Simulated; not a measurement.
# LaB6As2Li2Be2, r2SCAN: a self-consistent calculation at fixed positions

Program: an electronic-structure code (development build), plane waves with its own PAW datasets. The cell is a stack of two films. It was generated, and needn't be a real material.

## Input

Lengths are in Å, energies in eV and positions fractional. Keys for the starting density, mixing and convergence are left out.

```yaml
crystal:
  lattice:
    - [3.989777, -0.092689, 0.037717]
    - [-0.141834, 6.123754, 0.212746]
    - [0.070224, 0.258853, 7.378394]
  atoms:
    - { symbol: La, position: [0.798806, 0.882274, 0.076223] }
    - { symbol: B, position: [0.365535, 0.009519, 0.370674] }
    - { symbol: B, position: [0.292899, 0.47489, 0.188993] }
    - { symbol: B, position: [0.30045, 0.183855, 0.204998] }
    - { symbol: B, position: [0.322144, 0.70152, 0.352227] }
    - { symbol: B, position: [0.040631, 0.329934, 0.088775] }
    - { symbol: B, position: [0.584992, 0.331153, 0.073787] }
    - { symbol: As, position: [0.093638, 0.12407, 0.821817] }
    - { symbol: As, position: [0.587582, 0.579472, 0.574155] }
    - { symbol: Li, position: [0.04753, 0.663985, 0.794977] }
    - { symbol: Li, position: [0.580297, 0.996838, 0.580735] }
    - { symbol: Be, position: [0.598235, 0.33838, 0.824707] }
    - { symbol: Be, position: [0.052877, 0.300844, 0.590069] }
kpoints:
  mp_grid: { grid: [5, 3, 3], shift: [0.0, 0.5, 0.0] }
magnetization:
  spin_polarized: false
scf:
  occupations: { method: fermi_dirac }
  lower_state_search: "off"
hamiltonian:
  pseudopotentials: { kind: paw }
  xc: r2scan
basis:
  ecutwfc: 500
```

## Result

- Free energy: -17524.8666 eV per cell, -1348.0667 eV per atom (its zero depends on the PAW datasets)
- Energy extrapolated to zero smearing: -17524.8159 eV per cell
- Valence electrons: 69
- k-points at the start of the run: 23
- Spin: not polarised

Electrons near each atom are the smooth valence density's integral over a sphere (radii in Å: La 1.40, B 1.15, As 1.40, Li 1.40, Be 1.31). The spheres may overlap, only waves up to 11 Å⁻¹ are summed, and the values aren't ionic charges.

| Atom | Electrons |
|---|---|
| La 1 | 8.32 |
| B 2 | 2.90 |
| B 3 | 3.28 |
| B 4 | 3.58 |
| B 5 | 2.65 |
| B 6 | 3.31 |
| B 7 | 3.24 |
| As 8 | 14.58 |
| As 9 | 14.26 |
| Li 10 | 2.71 |
| Li 11 | 3.16 |
| Be 12 | 2.13 |
| Be 13 | 1.86 |

Long-wave Fourier components of the smooth valence density, as its integral over the cell times exp(-iG·r), in electrons:

| h k l | d, Å | Re | Im |
|---|---|---|---|
| 0 0 1 | 7.364 | 2.32 | 9.04 |
| 0 1 0 | 6.107 | 1.84 | -2.81 |
| 0 1 1 | 4.873 | 16.9 | -8.46 |
| 0 1 -1 | 4.546 | 7.89 | -10.5 |
| 1 0 0 | 3.986 | -1.34 | -0.40 |
| 0 0 2 | 3.682 | 0.31 | -7.27 |
| 1 0 1 | 3.537 | 16.0 | 3.31 |
| 1 0 -1 | 3.474 | 16.0 | -9.33 |
| 1 -1 0 | 3.413 | 22.0 | 3.58 |
| 1 1 0 | 3.268 | 3.00 | -13.3 |
| 0 1 2 | 3.256 | 0.53 | 19.4 |
| 1 -1 -1 | 3.122 | 0.32 | -8.48 |
| 1 -1 1 | 3.072 | 1.54 | 11.8 |
| 0 1 -2 | 3.059 | -13.2 | -3.93 |

This state isn't known to be the ground state.
